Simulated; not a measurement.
# Nb4Co4Si4, a composed functional: a self-consistent calculation at fixed positions

Program: an electronic-structure code (development build), plane waves with its own PAW datasets. The cell is a known structure type with other elements put in, at an estimated volume. It was generated, and needn't be a real material.

## Input

Lengths are in Å, energies in eV and positions fractional. Keys for the starting density, mixing and convergence are left out.

```yaml
crystal:
  lattice:
    - [5.941396, 0.0, 0.0]
    - [0.0, 3.74118, 0.0]
    - [0.0, 0.0, 6.954267]
  atoms:
    - { symbol: Nb, position: [0.9807, 0.25, 0.1701] }
    - { symbol: Nb, position: [0.5193, 0.75, 0.6701] }
    - { symbol: Nb, position: [0.4807, 0.25, 0.3299] }
    - { symbol: Nb, position: [0.0193, 0.75, 0.8299] }
    - { symbol: Co, position: [0.1834, 0.25, 0.5706] }
    - { symbol: Co, position: [0.3166, 0.75, 0.0706] }
    - { symbol: Co, position: [0.6834, 0.25, 0.9294] }
    - { symbol: Co, position: [0.8166, 0.75, 0.4294] }
    - { symbol: Si, position: [0.7709, 0.25, 0.6167] }
    - { symbol: Si, position: [0.7291, 0.75, 0.1167] }
    - { symbol: Si, position: [0.2709, 0.25, 0.8833] }
    - { symbol: Si, position: [0.2291, 0.75, 0.3833] }
kpoints:
  mp_grid: { grid: [3, 5, 3], shift: [0.0, 0.5, 0.5] }
magnetization:
  spin_polarized: false
scf:
  occupations: { method: cold, width: 0.1351 }
  lower_state_search: "off"
hamiltonian:
  pseudopotentials: { kind: paw }
  xc:
    exchange: { pbe: { weight: 1.0, kappa: 0.883, mu: 0.1133 } }
    correlation: pbe
basis:
  ecutwfc: 420
```

## Result

- Free energy: -40737.8435 eV per cell, -3394.8203 eV per atom (its zero depends on the PAW datasets)
- Energy extrapolated to zero smearing: -40737.8438 eV per cell
- Valence electrons: 136
- k-points at the start of the run: 12
- Spin: not polarised

Electrons near each atom are the smooth valence density's integral over a sphere (radii in Å: Nb 1.40, Co 1.39, Si 1.40). The spheres may overlap, only waves up to 11 Å⁻¹ are summed, and the values aren't ionic charges.

| Atom | Electrons |
|---|---|
| Nb 1 | 11.64 |
| Nb 2 | 11.64 |
| Nb 3 | 11.64 |
| Nb 4 | 11.64 |
| Co 5 | 17.41 |
| Co 6 | 17.41 |
| Co 7 | 17.41 |
| Co 8 | 17.41 |
| Si 9 | 4.24 |
| Si 10 | 4.24 |
| Si 11 | 4.24 |
| Si 12 | 4.24 |

Long-wave Fourier components of the smooth valence density, as its integral over the cell times exp(-iG·r), in electrons:

| h k l | d, Å | Re | Im |
|---|---|---|---|
| 1 0 1 | 4.517 | -4.22 | 0.00 |
| 1 0 -1 | 4.517 | -4.22 | 0.00 |
| 0 0 2 | 3.477 | 18.0 | 0.00 |
| 0 1 1 | 3.295 | 0.24 | 0.00 |
| 0 1 -1 | 3.295 | -0.24 | 0.00 |
| 1 0 2 | 3.001 | -28.6 | 0.00 |
| 1 0 -2 | 3.001 | 28.6 | 0.00 |
| 2 0 0 | 2.971 | -12.0 | 0.00 |
| 1 1 1 | 2.881 | 39.5 | 0.00 |
| 1 1 -1 | 2.881 | 39.5 | 0.00 |
| 1 -1 1 | 2.881 | -39.5 | 0.00 |
| 1 -1 -1 | 2.881 | -39.5 | 0.00 |
| 2 0 1 | 2.732 | 20.0 | 0.00 |
| 2 0 -1 | 2.732 | -20.0 | 0.00 |

This state isn't known to be the ground state.
